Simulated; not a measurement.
# Sb4Ni4, a composed functional: a self-consistent calculation at fixed positions

Program: an electronic-structure code (development build), plane waves with its own PAW datasets. The cell is a crystal's, with a point defect. It was generated, and needn't be a real material.

## Input

Lengths are in Å, energies in eV and positions fractional. Keys for the starting density, mixing and convergence are left out.

```yaml
crystal:
  lattice:
    - [6.313909, 0.017811, -0.196973]
    - [0.01674, 5.919932, 0.085337]
    - [-0.120554, 0.055572, 3.778436]
  atoms:
    - { symbol: Sb, position: [0.216906, 0.015444, 0.239916] }
    - { symbol: Ni, position: [0.809234, 0.977328, 0.772094] }
    - { symbol: Ni, position: [0.670076, 0.482389, 0.727959] }
    - { symbol: Ni, position: [0.301934, 0.502899, 0.253629] }
    - { symbol: Sb, position: [0.581035, 0.187555, 0.25666] }
    - { symbol: Ni, position: [0.440035, 0.832956, 0.755361] }
    - { symbol: Sb, position: [0.100453, 0.294274, 0.762884] }
    - { symbol: Sb, position: [0.898049, 0.690264, 0.242322] }
kpoints:
  mp_grid: { grid: [3, 3, 5], shift: [0.5, 0.5, 0.0] }
magnetization:
  spin_polarized: false
scf:
  occupations: { method: methfessel_paxton, width: 0.2281 }
  lower_state_search: "off"
hamiltonian:
  pseudopotentials: { kind: paw }
  xc: { exchange: pbe, correlation: vwn5 }
basis:
  ecutwfc: 420
```

## Result

- Free energy: -49649.4225 eV per cell, -6206.1778 eV per atom (its zero depends on the PAW datasets)
- Energy extrapolated to zero smearing: -49649.4261 eV per cell
- Valence electrons: 132
- k-points at the start of the run: 23
- Spin: not polarised

Electrons near each atom are the smooth valence density's integral over a sphere (radii in Å: Sb 1.40, Ni 1.38). The spheres may overlap, only waves up to 11 Å⁻¹ are summed, and the values aren't ionic charges.

| Atom | Electrons |
|---|---|
| Sb 1 | 13.63 |
| Ni 2 | 17.79 |
| Ni 3 | 17.61 |
| Ni 4 | 17.63 |
| Sb 5 | 13.40 |
| Ni 6 | 17.58 |
| Sb 7 | 13.45 |
| Sb 8 | 13.26 |

Long-wave Fourier components of the smooth valence density, as its integral over the cell times exp(-iG·r), in electrons:

| h k l | d, Å | Re | Im |
|---|---|---|---|
| 1 0 0 | 6.304 | -10.8 | 2.02 |
| 0 1 0 | 5.918 | 0.96 | 1.87 |
| 1 1 0 | 4.330 | -0.38 | 0.72 |
| 1 -1 0 | 4.300 | 7.55 | 5.74 |
| 0 0 1 | 3.772 | 1.74 | 8.82 |
| 1 0 -1 | 3.331 | 30.1 | 3.20 |
| 0 1 1 | 3.224 | 0.22 | 9.94 |
| 2 0 0 | 3.152 | -16.9 | 4.17 |
| 1 0 1 | 3.150 | -24.0 | -4.64 |
| 0 1 -1 | 3.139 | 8.76 | -8.16 |
| 0 2 0 | 2.959 | 21.6 | 8.82 |
| 1 -1 -1 | 2.930 | 25.7 | 1.38 |
| 1 1 -1 | 2.875 | -35.3 | -1.31 |
| 1 1 1 | 2.814 | 31.5 | 4.30 |

This state isn't known to be the ground state.
